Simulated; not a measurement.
# YbB2Al2, PBE: a self-consistent calculation at fixed positions

Program: an electronic-structure code (development build), plane waves with its own PAW datasets. The cell is a known structure type with other elements put in, at an estimated volume. It was generated, and needn't be a real material.

## Input

Lengths are in Å, energies in eV and positions fractional. Keys for the starting density, mixing and convergence are left out.

```yaml
crystal:
  lattice:
    - [1.871627, 3.241752, 0.0]
    - [-1.871627, 3.241752, 0.0]
    - [0.0, 0.0, 6.331911]
  atoms:
    - { symbol: Yb, position: [0.0, 0.0, 0.0] }
    - { symbol: B, position: [0.33333, 0.33334, 0.2585] }
    - { symbol: B, position: [0.66667, 0.66666, 0.7415] }
    - { symbol: Al, position: [0.33333, 0.33334, 0.6323] }
    - { symbol: Al, position: [0.66667, 0.66666, 0.3677] }
kpoints:
  mp_grid: { grid: [6, 6, 3], shift: [0.0, 0.0, 0.5] }
magnetization:
  spin_polarized: false
scf:
  occupations: { method: fermi_dirac }
  lower_state_search: "off"
hamiltonian:
  pseudopotentials: { kind: paw }
  xc: pbe
basis:
  ecutwfc: 420
```

## Result

- Free energy: -15182.4106 eV per cell, -3036.4821 eV per atom (its zero depends on the PAW datasets)
- Energy extrapolated to zero smearing: -15182.3330 eV per cell
- Valence electrons: 36
- k-points at the start of the run: 17
- Spin: not polarised

Electrons near each atom are the smooth valence density's integral over a sphere (radii in Å: Yb 1.40, B 1.15, Al 1.40). The spheres may overlap, only waves up to 11 Å⁻¹ are summed, and the values aren't ionic charges.

| Atom | Electrons |
|---|---|
| Yb 1 | 22.07 |
| B 2 | 2.72 |
| B 3 | 2.72 |
| Al 4 | 2.34 |
| Al 5 | 2.34 |

Long-wave Fourier components of the smooth valence density, as its integral over the cell times exp(-iG·r), in electrons:

| h k l | d, Å | Re | Im |
|---|---|---|---|
| 0 0 1 | 6.332 | 18.5 | 0.00 |
| 1 1 0 | 3.242 | 14.8 | 0.00 |
| 0 1 0 | 3.242 | 14.8 | 0.00 |
| 1 0 0 | 3.242 | 14.8 | 0.00 |
| 0 0 2 | 3.166 | 13.7 | 0.00 |
| 0 1 1 | 2.886 | 14.6 | 0.00 |
| 0 1 -1 | 2.886 | 18.1 | 0.00 |
| 1 0 1 | 2.886 | 14.6 | 0.00 |
| 1 0 -1 | 2.886 | 18.1 | 0.00 |
| 1 1 1 | 2.886 | 18.1 | 0.00 |
| 1 1 -1 | 2.886 | 14.6 | 0.00 |
| 0 1 2 | 2.265 | 14.2 | 0.00 |
| 0 1 -2 | 2.265 | 14.0 | 0.00 |
| 1 0 2 | 2.265 | 14.2 | 0.00 |

This state isn't known to be the ground state.
